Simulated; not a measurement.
# Se8Hg2Sn2C4, PBE: a self-consistent calculation at fixed positions

Program: an electronic-structure code (development build), plane waves with its own PAW datasets. The cell is a known structure type with other elements put in, at an estimated volume. It was generated, and needn't be a real material.

## Input

Lengths are in Å, energies in eV and positions fractional. Keys for the starting density, mixing and convergence are left out.

```yaml
crystal:
  lattice:
    - [7.991884, 0.0, 0.0]
    - [0.0, 6.933037, 0.0]
    - [0.0, 0.0, 6.602537]
  atoms:
    - { symbol: Se, position: [0.0, 0.637, 0.148] }
    - { symbol: Se, position: [0.5, 0.363, 0.648] }
    - { symbol: Hg, position: [0.0, 0.6398, 0.53] }
    - { symbol: Hg, position: [0.5, 0.3602, 0.03] }
    - { symbol: Se, position: [0.256, 0.178, 0.13] }
    - { symbol: Se, position: [0.244, 0.822, 0.63] }
    - { symbol: Se, position: [0.744, 0.178, 0.13] }
    - { symbol: Se, position: [0.756, 0.822, 0.63] }
    - { symbol: Sn, position: [0.0, 0.339, 0.03] }
    - { symbol: Sn, position: [0.5, 0.661, 0.53] }
    - { symbol: C, position: [0.2505, 0.1579, 0.502] }
    - { symbol: C, position: [0.2495, 0.8421, 0.002] }
    - { symbol: C, position: [0.7495, 0.1579, 0.502] }
    - { symbol: C, position: [0.7505, 0.8421, 0.002] }
    - { symbol: Se, position: [0.0, 0.32, 0.663] }
    - { symbol: Se, position: [0.5, 0.68, 0.163] }
kpoints:
  mp_grid: { grid: [3, 3, 3], shift: [0.0, 0.0, 0.5] }
magnetization:
  spin_polarized: false
scf:
  occupations: { method: fermi_dirac, width: 0.0302 }
  lower_state_search: "off"
hamiltonian:
  pseudopotentials: { kind: paw }
  xc: pbe
basis:
  ecutwfc: 420
```

## Result

- Free energy: -84405.7392 eV per cell, -5275.3587 eV per atom (its zero depends on the PAW datasets)
- Energy extrapolated to zero smearing: -84405.7217 eV per cell
- Valence electrons: 212
- k-points at the start of the run: 8
- Spin: not polarised

Electrons near each atom are the smooth valence density's integral over a sphere (radii in Å: Se 1.40, Hg 1.40, Sn 1.40, C 1.06). The spheres may overlap, only waves up to 11 Å⁻¹ are summed, and the values aren't ionic charges.

| Atom | Electrons |
|---|---|
| Se 1 | 15.25 |
| Se 2 | 15.25 |
| Hg 3 | 18.97 |
| Hg 4 | 18.97 |
| Se 5 | 15.11 |
| Se 6 | 15.11 |
| Se 7 | 15.11 |
| Se 8 | 15.11 |
| Sn 9 | 12.80 |
| Sn 10 | 12.80 |
| C 11 | 3.07 |
| C 12 | 3.07 |
| C 13 | 3.07 |
| C 14 | 3.07 |
| Se 15 | 15.11 |
| Se 16 | 15.11 |

Long-wave Fourier components of the smooth valence density, as its integral over the cell times exp(-iG·r), in electrons:

| h k l | d, Å | Re | Im |
|---|---|---|---|
| 0 1 0 | 6.933 | -34.3 | 0.00 |
| 1 1 0 | 5.237 | 0.00 | 4.69 |
| 1 -1 0 | 5.237 | 0.00 | -4.69 |
| 1 0 1 | 5.090 | -10.0 | 4.97 |
| 1 0 -1 | 5.090 | -10.0 | -4.97 |
| 0 1 1 | 4.781 | -6.01 | -40.3 |
| 0 1 -1 | 4.781 | 6.01 | -40.3 |
| 1 1 1 | 4.103 | 3.75 | 3.03 |
| 1 1 -1 | 4.103 | 3.75 | -3.03 |
| 1 -1 1 | 4.103 | 3.75 | 3.03 |
| 1 -1 -1 | 4.103 | 3.75 | -3.03 |
| 2 0 0 | 3.996 | 38.7 | 0.00 |
| 0 2 0 | 3.466 | -64.9 | 0.00 |
| 2 1 0 | 3.462 | -78.9 | 0.00 |

This state isn't known to be the ground state.
